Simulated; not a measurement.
# FSr2, a composed functional: a self-consistent calculation at fixed positions

Program: an electronic-structure code (development build), plane waves with its own PAW datasets. The system is an isolated atom, molecule or cluster in a periodic box.

## Input

Lengths are in Å, energies in eV and positions fractional. Keys for the starting density, mixing and convergence are left out.

```yaml
crystal:
  lattice:
    - [11.657871, 0.0, 0.0]
    - [0.0, 10.316729, 0.0]
    - [0.0, 0.0, 11.795585]
  atoms:
    - { symbol: F, position: [0.5046147, 0.566924675, 0.520853066], spin: 0.3333 }
    - { symbol: Sr, position: [0.607983313, 0.44856438, 0.375636155], spin: 0.3333 }
    - { symbol: Sr, position: [0.392016687, 0.433075325, 0.624363845], spin: 0.3333 }
kpoints:
  mp_grid: { grid: [1, 1, 1], shift: [0.0, 0.0, 0.0] }
magnetization:
  spin_polarized: true
scf:
  occupations: { method: fermi_dirac, width: 0.0671 }
hamiltonian:
  pseudopotentials: { kind: paw }
  xc: { exchange: { rpbe: 0.57, slater: 0.43 }, correlation: pbe }
basis:
  ecutwfc: 420
```

## Result

- Free energy: -7771.8249 eV per cell, -2590.6083 eV per atom (its zero depends on the PAW datasets)
- Energy extrapolated to zero smearing: -7771.8200 eV per cell
- Valence electrons: 27
- k-points at the start of the run: 1
- Spin: collinear
- Total spin moment of the cell: about 1.0 μB

Electrons near each atom are the smooth valence density's integral over a sphere (radii in Å: F 0.96, Sr 1.40). The spheres may overlap, only waves up to 11 Å⁻¹ are summed, and the values aren't ionic charges. The spin moments are the program's own, from other spheres that don't overlap.

| Atom | Electrons | Spin moment, μB |
|---|---|---|
| F 1 | 6.67 | 0.01 |
| Sr 2 | 7.92 | 0.01 |
| Sr 3 | 7.97 | 0.01 |

Long-wave Fourier components of the smooth valence density, as its integral over the cell times exp(-iG·r), in electrons:

| h k l | d, Å | Re | Im |
|---|---|---|---|
| 0 0 1 | 11.796 | -20.1 | 0.90 |
| 1 0 0 | 11.658 | -21.3 | 0.20 |
| 0 1 0 | 10.317 | -23.1 | -3.74 |
| 1 0 1 | 8.292 | 23.9 | -1.10 |
| 1 0 -1 | 8.292 | 8.94 | 0.71 |
| 0 1 1 | 7.766 | 17.4 | 1.00 |
| 0 1 -1 | 7.766 | 17.2 | 2.22 |
| 1 1 0 | 7.726 | 17.8 | 1.63 |
| 1 -1 0 | 7.726 | 19.0 | -2.34 |
| 1 1 1 | 6.463 | -20.3 | -2.03 |
| 1 1 -1 | 6.463 | -7.42 | 1.66 |
| 1 -1 1 | 6.463 | -21.1 | 3.93 |
| 1 -1 -1 | 6.463 | -8.23 | -2.40 |
| 0 0 2 | 5.898 | 6.77 | -1.75 |

This state isn't known to be the ground state.
